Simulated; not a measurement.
# Tl4Cl, r2SCAN: a self-consistent calculation at fixed positions

Program: an electronic-structure code (development build), plane waves with its own PAW datasets. The cell is a crystal's, with a point defect. It was generated, and needn't be a real material.

## Input

Lengths are in Å, energies in eV and positions fractional. Keys for the starting density, mixing and convergence are left out.

```yaml
crystal:
  lattice:
    - [-4.67982, 2.345917, 2.295638]
    - [2.302252, -2.321799, 4.491843]
    - [2.338258, 2.347676, -0.005064]
  atoms:
    - { symbol: Tl, position: [0.039972, 0.98306, 0.037342] }
    - { symbol: Tl, position: [0.970175, 0.437676, 0.499279] }
    - { symbol: Tl, position: [0.551808, 0.773656, 0.115735] }
    - { symbol: Tl, position: [0.502848, 0.250323, 0.723477] }
    - { symbol: Cl, position: [0.253968, 0.848006, 0.66085] }
kpoints:
  mp_grid: { grid: [4, 4, 6], shift: [0.0, 0.0, 0.0] }
magnetization:
  spin_polarized: false
scf:
  occupations: { method: fermi_dirac, width: 0.0383 }
  lower_state_search: "off"
hamiltonian:
  pseudopotentials: { kind: paw }
  xc: r2scan
basis:
  ecutwfc: 500
```

## Result

- Free energy: -46908.4866 eV per cell, -9381.6973 eV per atom (its zero depends on the PAW datasets)
- Energy extrapolated to zero smearing: -46908.4836 eV per cell
- Valence electrons: 59
- k-points at the start of the run: 52
- Spin: not polarised

Electrons near each atom are the smooth valence density's integral over a sphere (radii in Å: Tl 1.40, Cl 1.28). The spheres may overlap, only waves up to 11 Å⁻¹ are summed, and the values aren't ionic charges.

| Atom | Electrons |
|---|---|
| Tl 1 | 11.85 |
| Tl 2 | 11.47 |
| Tl 3 | 11.88 |
| Tl 4 | 11.56 |
| Cl 5 | 7.26 |

Long-wave Fourier components of the smooth valence density, as its integral over the cell times exp(-iG·r), in electrons:

| h k l | d, Å | Re | Im |
|---|---|---|---|
| 0 1 0 | 5.448 | 5.42 | 1.45 |
| 1 0 0 | 5.369 | -0.11 | -2.57 |
| 1 -1 0 | 4.264 | -2.86 | -4.17 |
| 1 1 0 | 3.497 | 0.96 | -7.08 |
| 0 0 1 | 3.167 | 2.04 | 3.73 |
| 1 0 -1 | 3.165 | -8.35 | 4.91 |
| 0 1 -1 | 2.815 | 3.38 | 8.08 |
| 1 -1 -1 | 2.802 | 2.89 | 7.69 |
| 0 2 0 | 2.724 | -2.69 | 10.4 |
| 2 0 0 | 2.684 | 18.9 | -4.44 |
| 1 1 -1 | 2.675 | 15.8 | -4.22 |
| 0 1 1 | 2.667 | 19.2 | 6.51 |
| 1 -2 0 | 2.647 | 19.5 | -5.22 |
| 2 -1 0 | 2.620 | -5.19 | -0.15 |

This state isn't known to be the ground state.
